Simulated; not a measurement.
# ScAu2Al, r2SCAN +U: a self-consistent calculation at fixed positions

Program: an electronic-structure code (development build), plane waves with its own PAW datasets. The cell is a known structure type with other elements put in, at an estimated volume. It was generated, and needn't be a real material.

## Input

Lengths are in Å, energies in eV and positions fractional. Keys for the starting density, mixing and convergence are left out.

```yaml
crystal:
  lattice:
    - [0.0, 3.202437, 3.202437]
    - [3.202437, 0.0, 3.202437]
    - [3.202437, 3.202437, 0.0]
  atoms:
    - { symbol: Sc, position: [0.5, 0.5, 0.5] }
    - { symbol: Au, position: [0.25, 0.25, 0.25] }
    - { symbol: Au, position: [0.75, 0.75, 0.75] }
    - { symbol: Al, position: [0.0, 0.0, 0.0] }
kpoints:
  mp_grid: { grid: [5, 5, 5], shift: [0.0, 0.0, 0.0] }
magnetization:
  spin_polarized: false
scf:
  occupations: { method: cold, width: 0.0134 }
  lower_state_search: "off"
hamiltonian:
  pseudopotentials: { kind: paw }
  xc: r2scan
  hubbard:
    projectors: all-electron-ortho-atomic
    sites: [{ species: Au, l: d, u_eff: 2.69 }]
basis:
  ecutwfc: 500
```

## Result

- Free energy: -29009.8889 eV per cell, -7252.4722 eV per atom (its zero depends on the PAW datasets)
- Energy extrapolated to zero smearing: -29009.8887 eV per cell
- Valence electrons: 52
- k-points at the start of the run: 10
- Spin: not polarised

Electrons near each atom are the smooth valence density's integral over a sphere (radii in Å: Sc 1.40, Au 1.40, Al 1.40). The spheres may overlap, only waves up to 11 Å⁻¹ are summed, and the values aren't ionic charges.

| Atom | Electrons |
|---|---|
| Sc 1 | 9.73 |
| Au 2 | 18.14 |
| Au 3 | 18.14 |
| Al 4 | 2.13 |

Eigenvalues of the Hubbard occupation matrices (for one spin):

- Au 2 5d: 0.96 0.96 0.96 0.98 0.98
- Au 3 5d: 0.96 0.96 0.96 0.98 0.98

Long-wave Fourier components of the smooth valence density, as its integral over the cell times exp(-iG·r), in electrons:

| h k l | d, Å | Re | Im |
|---|---|---|---|
| 0 0 1 | 3.698 | -6.41 | 0.00 |
| 0 1 0 | 3.698 | -6.41 | 0.00 |
| 1 0 0 | 3.698 | -6.41 | 0.00 |
| 1 1 1 | 3.698 | -6.41 | 0.00 |
| 0 1 1 | 3.202 | -17.6 | 0.00 |
| 1 0 1 | 3.202 | -17.6 | 0.00 |
| 1 1 0 | 3.202 | -17.6 | 0.00 |
| 1 -1 0 | 2.264 | 21.8 | 0.00 |
| 0 1 -1 | 2.264 | 21.8 | 0.00 |
| 1 0 -1 | 2.264 | 21.8 | 0.00 |
| 1 2 1 | 2.264 | 21.8 | 0.00 |
| 2 1 1 | 2.264 | 21.8 | 0.00 |
| 1 1 2 | 2.264 | 21.8 | 0.00 |
| 0 2 1 | 1.931 | -4.03 | 0.00 |

This state isn't known to be the ground state.
